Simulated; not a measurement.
# Ni2Yb2In4, PBE: a self-consistent calculation at fixed positions

Program: an electronic-structure code (development build), plane waves with its own PAW datasets. The cell is strained, with displaced atoms. It was generated, and needn't be a real material.

## Input

Lengths are in Å, energies in eV and positions fractional. Keys for the starting density, mixing and convergence are left out.

```yaml
crystal:
  lattice:
    - [4.251606, -0.045489, -0.045735]
    - [2.180358, -4.924537, -0.12311]
    - [0.080506, -0.147132, -7.318672]
  atoms:
    - { symbol: Ni, position: [0.793552, 0.428138, 0.738332] }
    - { symbol: Ni, position: [0.214674, 0.56743, 0.244677] }
    - { symbol: Yb, position: [0.06028, 0.882289, 0.745763] }
    - { symbol: Yb, position: [0.945656, 0.122532, 0.25348] }
    - { symbol: In, position: [0.38496, 0.285343, 0.963601] }
    - { symbol: In, position: [0.630138, 0.682395, 0.450717] }
    - { symbol: In, position: [0.666944, 0.685339, 0.045911] }
    - { symbol: In, position: [0.353547, 0.304817, 0.543074] }
kpoints:
  mp_grid: { grid: [5, 4, 3], shift: [0.0, 0.0, 0.0] }
magnetization:
  spin_polarized: false
scf:
  occupations: { method: fermi_dirac }
  lower_state_search: "off"
hamiltonian:
  pseudopotentials: { kind: paw }
  xc: pbe
basis:
  ecutwfc: 420
```

## Result

- Free energy: -61663.0093 eV per cell, -7707.8762 eV per atom (its zero depends on the PAW datasets)
- Energy extrapolated to zero smearing: -61662.8679 eV per cell
- Valence electrons: 136
- k-points at the start of the run: 31
- Spin: not polarised

Electrons near each atom are the smooth valence density's integral over a sphere (radii in Å: Ni 1.38, Yb 1.40, In 1.40). The spheres may overlap, only waves up to 11 Å⁻¹ are summed, and the values aren't ionic charges.

| Atom | Electrons |
|---|---|
| Ni 1 | 17.86 |
| Ni 2 | 17.90 |
| Yb 3 | 22.13 |
| Yb 4 | 22.15 |
| In 5 | 11.70 |
| In 6 | 11.78 |
| In 7 | 11.73 |
| In 8 | 11.77 |

Long-wave Fourier components of the smooth valence density, as its integral over the cell times exp(-iG·r), in electrons:

| h k l | d, Å | Re | Im |
|---|---|---|---|
| 0 0 1 | 7.313 | -1.56 | -1.16 |
| 0 1 0 | 4.898 | -13.7 | -1.76 |
| 0 1 1 | 4.147 | -2.53 | 1.92 |
| 0 1 -1 | 3.996 | 4.61 | -1.15 |
| 1 1 0 | 3.929 | 21.9 | -1.32 |
| 1 0 0 | 3.869 | 19.1 | 0.43 |
| 0 0 2 | 3.656 | -35.9 | -3.69 |
| 1 1 1 | 3.514 | 4.79 | 3.30 |
| 1 0 1 | 3.425 | -9.38 | 1.38 |
| 1 0 -1 | 3.415 | 7.89 | 0.10 |
| 1 1 -1 | 3.411 | -9.19 | 2.48 |
| 0 1 2 | 2.988 | -8.01 | 2.30 |
| 0 1 -2 | 2.875 | -7.58 | -3.43 |
| 1 1 2 | 2.726 | -44.7 | 2.02 |

This state isn't known to be the ground state.
